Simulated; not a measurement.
# Cl4Pb, PBE: a self-consistent calculation at fixed positions

Program: an electronic-structure code (development build), plane waves with its own PAW datasets. The cell is a known structure type with other elements put in, then strained and with its atoms displaced. It was generated, and needn't be a real material.

## Input

Lengths are in Å, energies in eV and positions fractional. Keys for the starting density, mixing and convergence are left out.

```yaml
crystal:
  lattice:
    - [0.072285, 5.180606, -0.028747]
    - [5.229031, 0.072285, 0.030074]
    - [2.622226, 2.653622, -4.943123]
  atoms:
    - { symbol: Cl, position: [0.208998, 0.17229, 0.556785] }
    - { symbol: Cl, position: [0.800159, 0.723715, 0.485215] }
    - { symbol: Cl, position: [0.494172, 0.944593, 0.033222] }
    - { symbol: Cl, position: [0.947432, 0.481453, 0.058628] }
    - { symbol: Pb, position: [0.034033, 0.047762, 0.024897] }
kpoints:
  mp_grid: { grid: [4, 4, 4], shift: [0.0, 0.0, 0.5] }
magnetization:
  spin_polarized: false
scf:
  occupations: { method: fermi_dirac }
  lower_state_search: "off"
hamiltonian:
  pseudopotentials: { kind: paw }
  xc: pbe
basis:
  ecutwfc: 420
```

## Result

- Free energy: -16226.4895 eV per cell, -3245.2979 eV per atom (its zero depends on the PAW datasets)
- Energy extrapolated to zero smearing: -16226.4882 eV per cell
- Valence electrons: 42
- k-points at the start of the run: 32
- Spin: not polarised

Electrons near each atom are the smooth valence density's integral over a sphere (radii in Å: Cl 1.28, Pb 1.40). The spheres may overlap, only waves up to 11 Å⁻¹ are summed, and the values aren't ionic charges.

| Atom | Electrons |
|---|---|
| Cl 1 | 6.15 |
| Cl 2 | 6.19 |
| Cl 3 | 6.23 |
| Cl 4 | 6.24 |
| Pb 5 | 12.11 |

Long-wave Fourier components of the smooth valence density, as its integral over the cell times exp(-iG·r), in electrons:

| h k l | d, Å | Re | Im |
|---|---|---|---|
| 0 0 1 | 4.943 | 10.1 | -3.30 |
| 0 1 0 | 4.644 | 11.1 | -1.27 |
| 1 0 1 | 4.609 | 8.88 | -2.88 |
| 0 1 1 | 4.599 | 9.85 | -2.28 |
| 1 0 0 | 4.566 | 12.5 | -0.75 |
| 1 1 1 | 3.731 | 6.60 | -5.33 |
| 1 -1 0 | 3.629 | 8.17 | -1.77 |
| 1 1 0 | 2.978 | -5.75 | -8.21 |
| 1 1 2 | 2.978 | -8.72 | -4.58 |
| 1 -1 1 | 2.948 | -5.07 | 4.86 |
| 1 -1 -1 | 2.903 | -5.21 | 1.58 |
| 0 1 -1 | 2.803 | 4.46 | -2.07 |
| 1 0 2 | 2.795 | 4.68 | -3.20 |
| 0 1 2 | 2.773 | 4.12 | -2.60 |

This state isn't known to be the ground state.
